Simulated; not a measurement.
# F2ScGa, r2SCAN: a self-consistent calculation at fixed positions

Program: an electronic-structure code (development build), plane waves with its own PAW datasets. The cell is a known structure type with other elements put in, then strained and with its atoms displaced. It was generated, and needn't be a real material.

## Input

Lengths are in Å, energies in eV and positions fractional. Keys for the starting density, mixing and convergence are left out.

```yaml
crystal:
  lattice:
    - [-0.020306, 2.924277, 2.933869]
    - [2.953269, -0.028547, 2.94211]
    - [2.930424, 2.909673, -0.005702]
  atoms:
    - { symbol: F, position: [0.179332, 0.255991, 0.298564] }
    - { symbol: F, position: [0.732492, 0.735699, 0.728592] }
    - { symbol: Sc, position: [0.511605, 0.438031, 0.540019] }
    - { symbol: Ga, position: [0.033916, 0.010555, 0.014234] }
kpoints:
  mp_grid: { grid: [5, 5, 5], shift: [0.0, 0.5, 0.5] }
magnetization:
  spin_polarized: false
scf:
  occupations: { method: cold, width: 0.0775 }
  lower_state_search: "off"
hamiltonian:
  pseudopotentials: { kind: paw }
  xc: r2scan
basis:
  ecutwfc: 500
```

## Result

- Free energy: -7550.8962 eV per cell, -1887.7240 eV per atom (its zero depends on the PAW datasets)
- Energy extrapolated to zero smearing: -7550.8953 eV per cell
- Valence electrons: 38
- k-points at the start of the run: 63
- Spin: not polarised

Electrons near each atom are the smooth valence density's integral over a sphere (radii in Å: F 0.96, Sc 1.40, Ga 1.40). The spheres may overlap, only waves up to 11 Å⁻¹ are summed, and the values aren't ionic charges.

| Atom | Electrons |
|---|---|
| F 1 | 6.72 |
| F 2 | 6.71 |
| Sc 3 | 9.51 |
| Ga 4 | 12.04 |

Long-wave Fourier components of the smooth valence density, as its integral over the cell times exp(-iG·r), in electrons:

| h k l | d, Å | Re | Im |
|---|---|---|---|
| 0 1 0 | 3.419 | 2.55 | -3.37 |
| 1 0 0 | 3.406 | 4.33 | -0.96 |
| 0 0 1 | 3.384 | 0.51 | 1.09 |
| 1 1 1 | 3.375 | 3.42 | -3.63 |
| 0 1 1 | 2.952 | 4.80 | 0.10 |
| 1 1 0 | 2.941 | 4.29 | -3.71 |
| 1 0 1 | 2.931 | 3.88 | -6.68 |
| 1 -1 0 | 2.095 | 19.0 | -0.97 |
| 1 2 1 | 2.084 | 18.4 | 0.86 |
| 1 0 -1 | 2.083 | 18.6 | 2.62 |
| 0 1 -1 | 2.081 | 18.9 | 3.65 |
| 2 1 1 | 2.071 | 17.5 | 0.03 |
| 1 1 2 | 2.065 | 18.4 | -2.93 |
| 0 2 1 | 1.787 | 5.54 | -3.24 |

This state isn't known to be the ground state.
